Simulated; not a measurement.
# Ba2Ni2F8, r2SCAN: a self-consistent calculation at fixed positions

Program: an electronic-structure code (development build), plane waves with its own PAW datasets. The cell is a known structure type with other elements put in, then strained and with its atoms displaced. It was generated, and needn't be a real material.

## Input

Lengths are in Å, energies in eV and positions fractional. Keys for the starting density, mixing and convergence are left out.

```yaml
crystal:
  lattice:
    - [4.164356, 0.027616, 0.005882]
    - [2.034188, -7.061176, -0.000125]
    - [-0.008181, -0.002454, -5.657481]
  atoms:
    - { symbol: Ba, position: [0.146097, 0.700538, 0.019096] }
    - { symbol: Ba, position: [0.863347, 0.289565, 0.522173] }
    - { symbol: Ni, position: [0.591438, 0.823262, 0.502708] }
    - { symbol: Ni, position: [0.417048, 0.166343, 0.992211] }
    - { symbol: F, position: [0.311795, 0.39483, 0.783801] }
    - { symbol: F, position: [0.712339, 0.592462, 0.296812] }
    - { symbol: F, position: [0.33382, 0.323632, 0.264572] }
    - { symbol: F, position: [0.651649, 0.674158, 0.767742] }
    - { symbol: F, position: [0.52657, 0.924247, 0.167378] }
    - { symbol: F, position: [0.460234, 0.071459, 0.670453] }
    - { symbol: F, position: [0.925533, 0.144282, 0.996519] }
    - { symbol: F, position: [0.082428, 0.840399, 0.50637] }
kpoints:
  mp_grid: { grid: [5, 3, 3], shift: [0.5, 0.5, 0.0] }
magnetization:
  spin_polarized: false
scf:
  occupations: { method: fermi_dirac }
  lower_state_search: "off"
hamiltonian:
  pseudopotentials: { kind: paw }
  xc: r2scan
basis:
  ecutwfc: 500
```

## Result

- Free energy: -30109.6009 eV per cell, -2509.1334 eV per atom (its zero depends on the PAW datasets)
- Energy extrapolated to zero smearing: -30109.4727 eV per cell
- Valence electrons: 112
- k-points at the start of the run: 23
- Spin: not polarised

Electrons near each atom are the smooth valence density's integral over a sphere (radii in Å: Ba 1.40, Ni 1.38, F 0.96). The spheres may overlap, only waves up to 11 Å⁻¹ are summed, and the values aren't ionic charges.

| Atom | Electrons |
|---|---|
| Ba 1 | 7.36 |
| Ba 2 | 7.37 |
| Ni 3 | 17.85 |
| Ni 4 | 17.83 |
| F 5 | 6.76 |
| F 6 | 6.76 |
| F 7 | 6.77 |
| F 8 | 6.80 |
| F 9 | 6.74 |
| F 10 | 6.76 |
| F 11 | 6.71 |
| F 12 | 6.71 |

Long-wave Fourier components of the smooth valence density, as its integral over the cell times exp(-iG·r), in electrons:

| h k l | d, Å | Re | Im |
|---|---|---|---|
| 0 1 0 | 7.074 | 14.3 | 0.43 |
| 0 0 1 | 5.657 | -0.29 | 1.78 |
| 0 1 1 | 4.420 | 4.10 | -23.4 |
| 0 1 -1 | 4.417 | -1.06 | -25.3 |
| 1 0 0 | 4.009 | -30.6 | -0.31 |
| 1 1 0 | 3.980 | -30.7 | -0.73 |
| 0 2 0 | 3.537 | -23.5 | -1.48 |
| 1 0 -1 | 3.276 | -3.23 | -14.2 |
| 1 0 1 | 3.267 | 1.77 | -17.5 |
| 1 1 -1 | 3.259 | 2.94 | 15.5 |
| 1 1 1 | 3.252 | -2.43 | 16.0 |
| 1 -1 0 | 3.143 | 7.50 | -0.63 |
| 1 2 0 | 3.101 | 7.61 | 0.04 |
| 0 2 1 | 3.000 | 8.54 | -31.5 |

This state isn't known to be the ground state.
